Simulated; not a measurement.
# Sr2H2Pd2, r2SCAN: a self-consistent calculation at fixed positions

Program: an electronic-structure code (development build), plane waves with its own PAW datasets. The cell is a known structure type with other elements put in, at an estimated volume. It was generated, and needn't be a real material.

## Input

Lengths are in Å, energies in eV and positions fractional. Keys for the starting density, mixing and convergence are left out.

```yaml
crystal:
  lattice:
    - [3.77291908, 0.0, 0.0]
    - [0.0, 3.77291908, 0.0]
    - [0.0, 0.0, 7.29379249]
  atoms:
    - { symbol: Sr, position: [0.0, 0.5, 0.2] }
    - { symbol: Sr, position: [0.5, 0.0, 0.8] }
    - { symbol: H, position: [0.0, 0.0, 0.0] }
    - { symbol: H, position: [0.5, 0.5, 0.0] }
    - { symbol: Pd, position: [0.0, 0.5, 0.7] }
    - { symbol: Pd, position: [0.5, 0.0, 0.3] }
kpoints:
  mp_grid: { grid: [5, 5, 3], shift: [0.5, 0.5, 0.0] }
magnetization:
  spin_polarized: false
scf:
  occupations: { method: fermi_dirac, width: 0.031 }
  lower_state_search: "off"
hamiltonian:
  pseudopotentials: { kind: paw }
  xc: r2scan
basis:
  ecutwfc: 500
```

## Result

- Free energy: -21113.0716 eV per cell, -3518.8453 eV per atom (its zero depends on the PAW datasets)
- Energy extrapolated to zero smearing: -21113.0615 eV per cell
- Valence electrons: 58
- k-points at the start of the run: 12
- Spin: not polarised

Electrons near each atom are the smooth valence density's integral over a sphere (radii in Å: Sr 1.40, H 0.66, Pd 1.40). The spheres may overlap, only waves up to 11 Å⁻¹ are summed, and the values aren't ionic charges.

| Atom | Electrons |
|---|---|
| Sr 1 | 8.27 |
| Sr 2 | 8.27 |
| H 3 | 0.67 |
| H 4 | 0.67 |
| Pd 5 | 17.29 |
| Pd 6 | 17.29 |

Long-wave Fourier components of the smooth valence density, as its integral over the cell times exp(-iG·r), in electrons:

| h k l | d, Å | Re | Im |
|---|---|---|---|
| 0 0 1 | 7.294 | -3.04 | 0.00 |
| 0 0 2 | 3.647 | -29.1 | 0.00 |
| 0 1 1 | 3.351 | 0.00 | -14.2 |
| 0 1 -1 | 3.351 | 0.00 | 14.2 |
| 1 0 1 | 3.351 | 0.00 | 14.2 |
| 1 0 -1 | 3.351 | 0.00 | -14.2 |
| 1 1 0 | 2.668 | -27.6 | 0.00 |
| 1 -1 0 | 2.668 | -27.6 | 0.00 |
| 0 1 2 | 2.622 | 0.00 | 16.8 |
| 0 1 -2 | 2.622 | 0.00 | -16.8 |
| 1 0 2 | 2.622 | 0.00 | -16.8 |
| 1 0 -2 | 2.622 | 0.00 | 16.8 |
| 1 1 1 | 2.506 | 5.25 | 0.00 |
| 1 1 -1 | 2.506 | 5.25 | 0.00 |

This state isn't known to be the ground state.
